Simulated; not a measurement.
# LaN, r2SCAN: a self-consistent calculation at fixed positions

Program: an electronic-structure code (development build), plane waves with its own PAW datasets. The cell is strained, with displaced atoms. It was generated, and needn't be a real material.

## Input

Lengths are in Å, energies in eV and positions fractional. Keys for the starting density, mixing and convergence are left out.

```yaml
crystal:
  lattice:
    - [0.011318, 2.653947, 2.625554]
    - [2.653177, -0.002809, 2.639681]
    - [2.718877, 2.733773, -0.068508]
  atoms:
    - { symbol: La, position: [0.015181, 0.99416, 0.975072] }
    - { symbol: "N", position: [0.497262, 0.529001, 0.495628] }
kpoints:
  mp_grid: { grid: [6, 6, 6], shift: [0.0, 0.5, 0.0] }
magnetization:
  spin_polarized: false
scf:
  occupations: { method: fermi_dirac, width: 0.0331 }
  lower_state_search: "off"
hamiltonian:
  pseudopotentials: { kind: paw }
  xc: r2scan
basis:
  ecutwfc: 500
```

## Result

- Free energy: -6652.5041 eV per cell, -3326.2520 eV per atom (its zero depends on the PAW datasets)
- Energy extrapolated to zero smearing: -6652.5041 eV per cell
- Valence electrons: 16
- k-points at the start of the run: 108
- Spin: not polarised

Electrons near each atom are the smooth valence density's integral over a sphere (radii in Å: La 1.40, N 1.02). The spheres may overlap, only waves up to 11 Å⁻¹ are summed, and the values aren't ionic charges.

| Atom | Electrons |
|---|---|
| La 1 | 8.21 |
| N 2 | 4.74 |

Long-wave Fourier components of the smooth valence density, as its integral over the cell times exp(-iG·r), in electrons:

| h k l | d, Å | Re | Im |
|---|---|---|---|
| 0 0 1 | 3.178 | 0.62 | 0.59 |
| 0 1 0 | 3.076 | 0.63 | 0.82 |
| 1 1 1 | 3.071 | 0.58 | 0.92 |
| 1 0 0 | 3.055 | 0.53 | -0.46 |
| 1 0 1 | 2.693 | 6.53 | 0.34 |
| 0 1 1 | 2.679 | 6.37 | 0.11 |
| 1 1 0 | 2.666 | 6.38 | -0.72 |
| 1 1 2 | 1.927 | 2.98 | 0.10 |
| 0 1 -1 | 1.924 | 2.97 | -0.52 |
| 1 0 -1 | 1.909 | 2.89 | -0.30 |
| 1 -1 0 | 1.873 | 2.71 | 0.20 |
| 1 2 1 | 1.871 | 2.65 | -0.40 |
| 2 1 1 | 1.867 | 2.71 | -0.20 |
| 1 0 2 | 1.652 | -0.76 | 0.01 |

This state isn't known to be the ground state.
